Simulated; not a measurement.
# Cu4La2, r2SCAN: a self-consistent calculation at fixed positions

Program: an electronic-structure code (development build), plane waves with its own PAW datasets. The cell is a slab in vacuum. It was generated, and needn't be a real material.

## Input

Lengths are in Å, energies in eV and positions fractional. Keys for the starting density, mixing and convergence are left out.

```yaml
crystal:
  lattice:
    - [4.255083, 0.0, 0.0]
    - [-2.190555, -3.676783, 0.0]
    - [0.0, 0.0, 22.63599433]
  atoms:
    - { symbol: Cu, position: [0.345604, 0.675018, 0.37550814] }
    - { symbol: Cu, position: [0.346575, 0.689917, 0.54197232] }
    - { symbol: Cu, position: [0.658616, 0.322934, 0.37754651] }
    - { symbol: Cu, position: [0.692897, 0.35916, 0.54109128] }
    - { symbol: La, position: [0.028659, 0.040743, 0.4589023] }
    - { symbol: La, position: [0.016073, 0.041667, 0.62449187] }
kpoints:
  mp_grid: { grid: [5, 5, 1], shift: [0.5, 0.0, 0.0] }
magnetization:
  spin_polarized: false
scf:
  occupations: { method: fermi_dirac }
  lower_state_search: "off"
hamiltonian:
  pseudopotentials: { kind: paw }
  xc: r2scan
efield:
  axis: 3
  dipole_correction: true
basis:
  ecutwfc: 500
```

## Result

- Free energy: -39053.0898 eV per cell, -6508.8483 eV per atom (its zero depends on the PAW datasets)
- Energy extrapolated to zero smearing: -39053.0082 eV per cell
- Valence electrons: 98
- k-points at the start of the run: 13
- Spin: not polarised

Electrons near each atom are the smooth valence density's integral over a sphere (radii in Å: Cu 1.40, La 1.40). The spheres may overlap, only waves up to 11 Å⁻¹ are summed, and the values aren't ionic charges.

| Atom | Electrons |
|---|---|
| Cu 1 | 18.47 |
| Cu 2 | 18.72 |
| Cu 3 | 18.49 |
| Cu 4 | 18.71 |
| La 5 | 8.24 |
| La 6 | 8.16 |

Long-wave Fourier components of the smooth valence density, as its integral over the cell times exp(-iG·r), in electrons:

| h k l | d, Å | Re | Im |
|---|---|---|---|
| 0 0 1 | 22.636 | -81.6 | -11.9 |
| 0 0 2 | 11.318 | 41.9 | 13.5 |
| 0 0 3 | 7.545 | -1.11 | -0.56 |
| 0 0 4 | 5.659 | -21.2 | -22.4 |
| 0 0 5 | 4.527 | 19.2 | 43.9 |
| 0 0 6 | 3.773 | -2.00 | -52.6 |
| 1 -1 0 | 3.710 | -21.8 | 1.07 |
| 0 1 0 | 3.677 | -19.7 | -0.35 |
| 1 -1 1 | 3.661 | 18.4 | 8.27 |
| 1 -1 -1 | 3.661 | 18.5 | -9.44 |
| 1 0 0 | 3.655 | -21.6 | 0.56 |
| 0 1 1 | 3.629 | 16.8 | 8.06 |
| 0 1 -1 | 3.629 | 16.8 | -7.86 |
| 1 0 1 | 3.609 | 17.5 | 9.91 |

This state isn't known to be the ground state.
